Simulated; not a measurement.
# La3Pb3Ge4Si2Li, r2SCAN: a self-consistent calculation at fixed positions

Program: an electronic-structure code (development build), plane waves with its own PAW datasets. The cell is a stack of two films. It was generated, and needn't be a real material.

## Input

Lengths are in Å, energies in eV and positions fractional. Keys for the starting density, mixing and convergence are left out.

```yaml
crystal:
  lattice:
    - [4.556283, 0.047748, 0.028318]
    - [-0.04893, -4.843926, -0.049799]
    - [0.096259, 0.165188, 15.692716]
  atoms:
    - { symbol: La, position: [0.610372, 0.307625, 0.273001] }
    - { symbol: Pb, position: [0.141082, 0.309077, 0.083081] }
    - { symbol: Pb, position: [0.625941, 0.834935, 0.09939] }
    - { symbol: Pb, position: [0.130207, 0.838783, 0.272439] }
    - { symbol: La, position: [0.53122, 0.318793, 0.923476] }
    - { symbol: La, position: [0.051754, 0.360186, 0.709879] }
    - { symbol: Ge, position: [0.024268, 0.819051, 0.450731] }
    - { symbol: Ge, position: [0.061479, 0.818497, 0.569899] }
    - { symbol: Ge, position: [0.521971, 0.384375, 0.578301] }
    - { symbol: Ge, position: [0.542941, 0.343225, 0.436496] }
    - { symbol: Si, position: [0.554193, 0.849246, 0.764783] }
    - { symbol: Si, position: [0.033175, 0.82399, 0.849426] }
    - { symbol: Li, position: [0.032396, 0.358971, 0.511529] }
kpoints:
  mp_grid: { grid: [4, 4, 2], shift: [0.0, 0.5, 0.5] }
magnetization:
  spin_polarized: false
scf:
  occupations: { method: gaussian, width: 0.1742 }
  lower_state_search: "off"
hamiltonian:
  pseudopotentials: { kind: paw }
  xc: r2scan
basis:
  ecutwfc: 500
```

## Result

- Free energy: -73250.1419 eV per cell, -5634.6263 eV per atom (its zero depends on the PAW datasets)
- Energy extrapolated to zero smearing: -73250.0846 eV per cell
- Valence electrons: 142
- k-points at the start of the run: 16
- Spin: not polarised

Electrons near each atom are the smooth valence density's integral over a sphere (radii in Å: La 1.40, Pb 1.40, Ge 1.40, Si 1.40, Li 1.40). The spheres may overlap, only waves up to 11 Å⁻¹ are summed, and the values aren't ionic charges.

| Atom | Electrons |
|---|---|
| La 1 | 8.30 |
| Pb 2 | 12.07 |
| Pb 3 | 12.01 |
| Pb 4 | 12.10 |
| La 5 | 8.12 |
| La 6 | 8.18 |
| Ge 7 | 13.46 |
| Ge 8 | 13.54 |
| Ge 9 | 13.05 |
| Ge 10 | 13.14 |
| Si 11 | 3.03 |
| Si 12 | 3.06 |
| Li 13 | 3.32 |

Long-wave Fourier components of the smooth valence density, as its integral over the cell times exp(-iG·r), in electrons:

| h k l | d, Å | Re | Im |
|---|---|---|---|
| 0 0 1 | 15.689 | -24.6 | -13.7 |
| 0 0 2 | 7.845 | 20.4 | -14.2 |
| 0 0 3 | 5.230 | -10.9 | -1.22 |
| 0 1 0 | 4.842 | -7.16 | -3.95 |
| 0 1 -1 | 4.654 | 0.15 | 2.50 |
| 0 1 1 | 4.600 | 11.8 | -15.0 |
| 1 0 0 | 4.555 | 2.99 | -6.48 |
| 1 0 1 | 4.389 | -8.99 | 4.63 |
| 1 0 -1 | 4.361 | -8.74 | 0.79 |
| 0 1 -2 | 4.159 | -8.01 | -5.26 |
| 0 1 2 | 4.083 | -4.32 | -1.24 |
| 1 0 2 | 3.960 | -7.63 | -2.86 |
| 0 0 4 | 3.922 | 0.89 | -13.8 |
| 1 0 -2 | 3.919 | 0.02 | 6.20 |

This state isn't known to be the ground state.
